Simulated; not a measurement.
# WC, PBE with spin-orbit coupling: a self-consistent calculation at fixed positions

Program: an electronic-structure code (development build), plane waves with its own PAW datasets. The cell matches entry 2102277 of the Crystallography Open Database, at 1.038 times its volume per atom.

## Input

Lengths are in Å, energies in eV and positions fractional. Keys for the starting density, mixing and convergence are left out.

```yaml
crystal:
  lattice:
    - [2.9279735, 0.0, 0.0]
    - [-1.46398675, 2.53570039, 0.0]
    - [0.0, 0.0, 2.86539612]
  atoms:
    - { symbol: W, position: [0.0, 0.0, 0.0], spin: 1, spin_axis: [0.0, 0.0, 1.0] }
    - { symbol: C, position: [0.66667, 0.33333, 0.5] }
kpoints:
  mp_grid: { grid: [7, 7, 6], shift: [0.0, 0.0, 0.5] }
magnetization:
  noncollinear: true
  spin_orbit: true
scf:
  occupations: { method: gaussian, width: 0.2094 }
hamiltonian:
  pseudopotentials: { kind: paw_fr }
  xc: pbe
basis:
  ecutwfc: 420
```

## Result

- Free energy: -10660.6822 eV per cell, -5330.3411 eV per atom (its zero depends on the PAW datasets)
- Energy extrapolated to zero smearing: -10660.6792 eV per cell
- Valence electrons: 18
- k-points at the start of the run: 36
- Spin: spinor wavefunctions, with every site's spin moment under 0.01 μB

Electrons near each atom are the smooth valence density's integral over a sphere (radii in Å: W 1.40, C 1.06). The spheres may overlap, only waves up to 11 Å⁻¹ are summed, and the values aren't ionic charges.

| Atom | Electrons |
|---|---|
| W 1 | 12.88 |
| C 2 | 4.04 |

Long-wave Fourier components of the smooth valence density, as its integral over the cell times exp(-iG·r), in electrons:

| h k l | d, Å | Re | Im |
|---|---|---|---|
| 0 0 1 | 2.865 | 4.66 | 0.00 |
| 1 0 0 | 2.536 | 4.90 | 1.63 |
| 1 -1 0 | 2.536 | 4.90 | -1.63 |
| 0 1 0 | 2.536 | 4.90 | -1.63 |
| 0 1 1 | 1.899 | 3.99 | 0.93 |
| 0 1 -1 | 1.899 | 3.99 | 0.93 |
| 1 0 1 | 1.899 | 3.99 | -0.93 |
| 1 0 -1 | 1.899 | 3.99 | -0.93 |
| 1 -1 1 | 1.899 | 3.99 | 0.93 |
| 1 -1 -1 | 1.899 | 3.99 | 0.93 |
| 1 1 0 | 1.464 | 2.11 | 0.00 |
| 1 -2 0 | 1.464 | 2.11 | 0.00 |
| 2 -1 0 | 1.464 | 2.11 | 0.00 |
| 0 0 2 | 1.433 | 1.93 | 0.00 |

This state isn't known to be the ground state.
